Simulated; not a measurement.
# BiNbH3, HSE06: a self-consistent calculation at fixed positions

Program: an electronic-structure code (development build), plane waves with its own PAW datasets. The cell is a known structure type with other elements put in, then strained and with its atoms displaced. It was generated, and needn't be a real material.

## Input

Lengths are in Å, energies in eV and positions fractional. Keys for the starting density, mixing and convergence are left out.

```yaml
crystal:
  lattice:
    - [-3.694262, 0.026231, -0.014588]
    - [0.02983, -2.565365, 2.692991]
    - [-0.008408, 2.635997, 2.763106]
  atoms:
    - { symbol: Bi, position: [0.977589, 0.025362, 0.042471] }
    - { symbol: Nb, position: [0.526007, 0.479335, 0.508143] }
    - { symbol: H, position: [0.970812, 0.543897, 0.527999] }
    - { symbol: H, position: [0.465671, 0.079632, 0.49493] }
    - { symbol: H, position: [0.489589, 0.554122, 0.104481] }
kpoints:
  mp_grid: { grid: [3, 3, 3], shift: [0, 0, 0] }
magnetization:
  spin_polarized: false
scf:
  occupations: { method: cold, width: 0.1253 }
hamiltonian:
  pseudopotentials: { kind: paw }
  xc: hse06
basis:
  ecutwfc: 420
```

## Result

The hybrid ran on the mesh above. Its free energy and density were then corrected to a 5×5×5 mesh, by adding the change that a PBE run showed between the two meshes.

- Free energy: -16999.3403 eV per cell, -3399.8681 eV per atom (its zero depends on the PAW datasets)
- Valence electrons: 31
- k-points at the start of the run: 14
- Spin: not polarised

Electrons near each atom are the smooth valence density's integral over a sphere (radii in Å: Bi 1.40, Nb 1.40, H 0.66). The spheres may overlap, only waves up to 11 Å⁻¹ are summed, and the values aren't ionic charges.

| Atom | Electrons |
|---|---|
| Bi 1 | 12.86 |
| Nb 2 | 11.89 |
| H 3 | 0.76 |
| H 4 | 0.85 |
| H 5 | 0.80 |

Long-wave Fourier components of the smooth valence density, as its integral over the cell times exp(-iG·r), in electrons:

| h k l | d, Å | Re | Im |
|---|---|---|---|
| 0 0 1 | 3.814 | 0.02 | -2.61 |
| 0 1 0 | 3.715 | 0.47 | -2.60 |
| 1 0 0 | 3.694 | 0.55 | 2.69 |
| 0 1 1 | 2.727 | 12.1 | -1.71 |
| 1 0 1 | 2.660 | 12.0 | -1.59 |
| 1 0 -1 | 2.647 | 11.6 | 1.36 |
| 1 -1 0 | 2.640 | 11.5 | -0.28 |
| 0 1 -1 | 2.600 | 11.6 | 1.77 |
| 1 1 0 | 2.599 | 11.7 | -0.23 |
| 1 -1 -1 | 2.203 | 1.10 | 5.04 |
| 1 1 1 | 2.186 | 1.97 | -1.82 |
| 1 -1 1 | 2.141 | 2.36 | 1.93 |
| 1 1 -1 | 2.112 | 2.07 | 1.21 |
| 0 0 2 | 1.907 | 7.72 | -3.02 |

This state isn't known to be the ground state.
